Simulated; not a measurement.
# Eu2N2, PBE +U: a self-consistent calculation at fixed positions

Program: an electronic-structure code (development build), plane waves with its own PAW datasets. The cell is a known structure type with other elements put in, at an estimated volume. It was generated, and needn't be a real material.

## Input

Lengths are in Å, energies in eV and positions fractional. Keys for the starting density, mixing and convergence are left out.

```yaml
crystal:
  lattice:
    - [5.005643, 2.5028215, 2.5028215]
    - [2.5028215, 5.005643, 2.5028215]
    - [2.5028215, 2.5028215, 5.005643]
  symmetry: { detect: false, time_reversal: true }
  atoms:
    - { symbol: Eu, position: [0.0, 0.0, 0.0], spin: 6.0 }
    - { symbol: Eu, position: [0.5, 0.5, 0.5], spin: 6.0 }
    - { symbol: "N", position: [0.25, 0.25, 0.25] }
    - { symbol: "N", position: [0.75, 0.75, 0.75] }
kpoints:
  mp_grid: { grid: [6, 6, 6], shift: [0.0, 0.0, 0.0] }
magnetization:
  spin_polarized: true
scf:
  occupations: { method: fermi_dirac }
hamiltonian:
  pseudopotentials: { kind: paw }
  xc: pbe
  hubbard:
    projectors: all-electron-ortho-atomic
    sites: [{ species: Eu, l: f, u_eff: 4.67 }]
basis:
  ecutwfc: 420
```

## Result

- Free energy: -18303.0446 eV per cell, -4575.7612 eV per atom (its zero depends on the PAW datasets)
- Energy extrapolated to zero smearing: -18303.0278 eV per cell
- Valence electrons: 44
- k-points at the start of the run: 112
- Spin: collinear
- Total spin moment of the cell: about 12.0 μB

Electrons near each atom are the smooth valence density's integral over a sphere (radii in Å: Eu 1.40, N 1.02). The spheres may overlap, only waves up to 11 Å⁻¹ are summed, and the values aren't ionic charges. The spin moments are the program's own, from other spheres that don't overlap.

| Atom | Electrons | Spin moment, μB |
|---|---|---|
| Eu 1 | 14.79 | 6.02 |
| Eu 2 | 14.79 | 6.02 |
| N 3 | 4.79 | -0.22 |
| N 4 | 4.79 | -0.22 |

Long-wave Fourier components of the smooth valence density, as its integral over the cell times exp(-iG·r), in electrons:

| h k l | d, Å | Re | Im |
|---|---|---|---|
| 1 0 1 | 2.890 | 11.7 | 0.00 |
| 1 1 0 | 2.890 | 11.7 | 0.00 |
| 2 2 2 | 2.890 | 11.7 | 0.00 |
| 0 1 1 | 2.890 | 11.7 | 0.00 |
| 1 2 1 | 2.503 | 21.8 | 0.00 |
| 2 1 1 | 2.503 | 21.8 | 0.00 |
| 1 1 2 | 2.503 | 21.8 | 0.00 |
| 3 3 2 | 1.770 | 12.4 | 0.00 |
| 0 1 -1 | 1.770 | 12.4 | 0.00 |
| 2 3 3 | 1.770 | 12.4 | 0.00 |
| 3 2 3 | 1.770 | 12.4 | 0.00 |
| 1 0 -1 | 1.770 | 12.4 | 0.00 |
| 1 -1 0 | 1.770 | 12.4 | 0.00 |
| 0 2 1 | 1.692 | 0.02 | 0.00 |

This state isn't known to be the ground state.
